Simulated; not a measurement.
# Pt4In4Ge4, r2SCAN: a self-consistent calculation at fixed positions

Program: an electronic-structure code (development build), plane waves with its own PAW datasets. The cell is a known structure type with other elements put in, then strained and with its atoms displaced. It was generated, and needn't be a real material.

## Input

Lengths are in Å, energies in eV and positions fractional. Keys for the starting density, mixing and convergence are left out.

```yaml
crystal:
  lattice:
    - [6.112558, 0.031768, 0.015023]
    - [0.031768, 6.135388, 0.030229]
    - [0.015023, 0.030229, 6.198707]
  atoms:
    - { symbol: Pt, position: [0.395533, 0.43591, 0.418902] }
    - { symbol: Pt, position: [0.071373, 0.59109, 0.900945] }
    - { symbol: Pt, position: [0.931949, 0.048506, 0.563255] }
    - { symbol: Pt, position: [0.61242, 0.892976, 0.099695] }
    - { symbol: In, position: [0.118488, 0.119845, 0.144143] }
    - { symbol: In, position: [0.401719, 0.874185, 0.648144] }
    - { symbol: In, position: [0.599303, 0.36692, 0.908847] }
    - { symbol: In, position: [0.82611, 0.594125, 0.379816] }
    - { symbol: Ge, position: [0.838972, 0.848065, 0.829623] }
    - { symbol: Ge, position: [0.667164, 0.196199, 0.316734] }
    - { symbol: Ge, position: [0.337026, 0.658015, 0.18558] }
    - { symbol: Ge, position: [0.20753, 0.340807, 0.669659] }
kpoints:
  mp_grid: { grid: [3, 3, 3], shift: [0.5, 0.0, 0.0] }
magnetization:
  spin_polarized: false
scf:
  occupations: { method: fermi_dirac, width: 0.0664 }
  lower_state_search: "off"
hamiltonian:
  pseudopotentials: { kind: paw }
  xc: r2scan
basis:
  ecutwfc: 500
```

## Result

- Free energy: -89801.8744 eV per cell, -7483.4895 eV per atom (its zero depends on the PAW datasets)
- Energy extrapolated to zero smearing: -89801.8472 eV per cell
- Valence electrons: 180
- k-points at the start of the run: 14
- Spin: not polarised

Electrons near each atom are the smooth valence density's integral over a sphere (radii in Å: Pt 1.40, In 1.40, Ge 1.40). The spheres may overlap, only waves up to 11 Å⁻¹ are summed, and the values aren't ionic charges.

| Atom | Electrons |
|---|---|
| Pt 1 | 18.04 |
| Pt 2 | 17.41 |
| Pt 3 | 17.36 |
| Pt 4 | 17.45 |
| In 5 | 11.37 |
| In 6 | 11.38 |
| In 7 | 11.40 |
| In 8 | 11.45 |
| Ge 9 | 14.25 |
| Ge 10 | 13.56 |
| Ge 11 | 14.10 |
| Ge 12 | 14.04 |

Long-wave Fourier components of the smooth valence density, as its integral over the cell times exp(-iG·r), in electrons:

| h k l | d, Å | Re | Im |
|---|---|---|---|
| 0 0 1 | 6.198 | -1.47 | -4.06 |
| 0 1 0 | 6.135 | -3.33 | 4.09 |
| 1 0 0 | 6.112 | -3.46 | 1.41 |
| 0 1 1 | 4.382 | -3.26 | 23.8 |
| 1 0 1 | 4.363 | 6.09 | 27.8 |
| 1 1 0 | 4.353 | 3.14 | 27.5 |
| 1 0 -1 | 4.342 | -5.64 | -18.9 |
| 0 1 -1 | 4.339 | 5.37 | 18.3 |
| 1 -1 0 | 4.308 | 12.5 | 24.7 |
| 1 1 1 | 3.579 | -23.0 | -12.5 |
| 1 1 -1 | 3.545 | -5.48 | 17.2 |
| 1 -1 -1 | 3.543 | -20.2 | -9.73 |
| 1 -1 1 | 3.532 | -12.9 | 4.65 |
| 0 0 2 | 3.099 | -3.47 | 1.51 |

This state isn't known to be the ground state.
